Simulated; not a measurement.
# Sb4Te4I4, PBE: a self-consistent calculation at fixed positions

Program: an electronic-structure code (development build), plane waves with its own PAW datasets. The cell is strained, with displaced atoms. It was generated, and needn't be a real material.

## Input

Lengths are in Å, energies in eV and positions fractional. Keys for the starting density, mixing and convergence are left out.

```yaml
crystal:
  lattice:
    - [7.541503, -0.010539, -0.014199]
    - [0.391901, 5.923359, 3.913173]
    - [-2.35937, -2.012139, 7.829268]
  atoms:
    - { symbol: Sb, position: [0.75197, 0.512604, 0.321217] }
    - { symbol: Sb, position: [0.748467, 0.515978, 0.807726] }
    - { symbol: Sb, position: [0.243802, 0.478527, 0.19009] }
    - { symbol: Sb, position: [0.238922, 0.482229, 0.675794] }
    - { symbol: Te, position: [0.093379, 0.250549, 0.466715] }
    - { symbol: Te, position: [0.081036, 0.260927, 0.961825] }
    - { symbol: Te, position: [0.906628, 0.745699, 0.039533] }
    - { symbol: Te, position: [0.893158, 0.741766, 0.541088] }
    - { symbol: I, position: [0.642072, 0.200462, 0.09944] }
    - { symbol: I, position: [0.635351, 0.211387, 0.61299] }
    - { symbol: I, position: [0.365194, 0.789639, 0.390028] }
    - { symbol: I, position: [0.365693, 0.813375, 0.879572] }
kpoints:
  mp_grid: { grid: [3, 3, 3], shift: [0.5, 0.5, 0.0] }
magnetization:
  spin_polarized: false
scf:
  occupations: { method: fermi_dirac }
  lower_state_search: "off"
hamiltonian:
  pseudopotentials: { kind: paw }
  xc: pbe
basis:
  ecutwfc: 420
```

## Result

- Free energy: -83911.6005 eV per cell, -6992.6334 eV per atom (its zero depends on the PAW datasets)
- Energy extrapolated to zero smearing: -83911.5970 eV per cell
- Valence electrons: 192
- k-points at the start of the run: 14
- Spin: not polarised

Electrons near each atom are the smooth valence density's integral over a sphere (radii in Å: Sb 1.40, Te 1.40, I 1.40). The spheres may overlap, only waves up to 11 Å⁻¹ are summed, and the values aren't ionic charges.

| Atom | Electrons |
|---|---|
| Sb 1 | 12.94 |
| Sb 2 | 12.99 |
| Sb 3 | 12.95 |
| Sb 4 | 12.94 |
| Te 5 | 14.10 |
| Te 6 | 14.11 |
| Te 7 | 14.07 |
| Te 8 | 14.11 |
| I 9 | 15.06 |
| I 10 | 15.07 |
| I 11 | 15.06 |
| I 12 | 15.05 |

Long-wave Fourier components of the smooth valence density, as its integral over the cell times exp(-iG·r), in electrons:

| h k l | d, Å | Re | Im |
|---|---|---|---|
| 0 0 1 | 7.640 | -1.98 | 2.33 |
| 1 0 0 | 7.155 | 8.90 | 2.47 |
| 0 1 0 | 6.713 | -36.4 | -1.30 |
| 1 0 -1 | 6.292 | 2.27 | 2.47 |
| 0 1 1 | 6.129 | 4.39 | -0.46 |
| 1 1 0 | 5.306 | -7.29 | -2.65 |
| 1 -1 -1 | 4.941 | -5.46 | 1.12 |
| 1 -1 0 | 4.568 | -19.3 | 0.46 |
| 1 0 1 | 4.561 | -0.05 | 0.47 |
| 1 1 1 | 4.413 | 1.93 | 0.55 |
| 0 1 -1 | 4.384 | 2.94 | -2.17 |
| 1 1 -1 | 4.306 | -1.85 | 1.90 |
| 1 0 -2 | 3.915 | 10.1 | 4.77 |
| 0 1 2 | 3.913 | 1.15 | -1.06 |

This state isn't known to be the ground state.
